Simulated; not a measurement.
# GaGe, a composed functional: a self-consistent calculation at fixed positions

Program: an electronic-structure code (development build), plane waves with its own PAW datasets. The cell is a known structure type with other elements put in, at an estimated volume. It was generated, and needn't be a real material.

## Input

Lengths are in Å, energies in eV and positions fractional. Keys for the starting density, mixing and convergence are left out.

```yaml
crystal:
  lattice:
    - [0.0, 2.655609, 2.655609]
    - [2.655609, 0.0, 2.655609]
    - [2.655609, 2.655609, 0.0]
  atoms:
    - { symbol: Ga, position: [0.0, 0.0, 0.0] }
    - { symbol: Ge, position: [0.25, 0.25, 0.25] }
kpoints:
  mp_grid: { grid: [4, 4, 4], shift: [0, 0, 0] }
magnetization:
  spin_polarized: false
scf:
  occupations: { method: gaussian, width: 0.0216 }
hamiltonian:
  pseudopotentials: { kind: paw }
  xc:
    exchange: pbe
    correlation: pbe
    exx: { coeff: 0.436, omega: 0.108 }
basis:
  ecutwfc: 420
```

## Result

The hybrid ran on the mesh above. Its free energy and density were then corrected to a 6×6×6 mesh, by adding the change that a PBE run showed between the two meshes.

- Free energy: -8079.3348 eV per cell, -4039.6674 eV per atom (its zero depends on the PAW datasets)
- Valence electrons: 27
- k-points at the start of the run: 8
- Spin: not polarised

Electrons near each atom are the smooth valence density's integral over a sphere (radii in Å: Ga 1.40, Ge 1.40). The spheres may overlap, only waves up to 11 Å⁻¹ are summed, and the values aren't ionic charges.

| Atom | Electrons |
|---|---|
| Ga 1 | 12.53 |
| Ge 2 | 13.34 |

Long-wave Fourier components of the smooth valence density, as its integral over the cell times exp(-iG·r), in electrons:

| h k l | d, Å | Re | Im |
|---|---|---|---|
| 0 1 0 | 3.066 | 9.19 | -9.80 |
| 1 0 0 | 3.066 | 9.19 | -9.80 |
| 1 1 1 | 3.066 | 9.19 | 9.80 |
| 0 0 1 | 3.066 | 9.19 | -9.80 |
| 0 1 1 | 2.656 | -0.51 | 0.00 |
| 1 0 1 | 2.656 | -0.51 | 0.00 |
| 1 1 0 | 2.656 | -0.51 | 0.00 |
| 0 1 -1 | 1.878 | 13.5 | 0.00 |
| 1 0 -1 | 1.878 | 13.5 | 0.00 |
| 1 1 2 | 1.878 | 13.5 | 0.00 |
| 1 2 1 | 1.878 | 13.5 | 0.00 |
| 1 -1 0 | 1.878 | 13.5 | 0.00 |
| 2 1 1 | 1.878 | 13.5 | 0.00 |
| 0 2 1 | 1.601 | 5.70 | 5.97 |

This state isn't known to be the ground state.
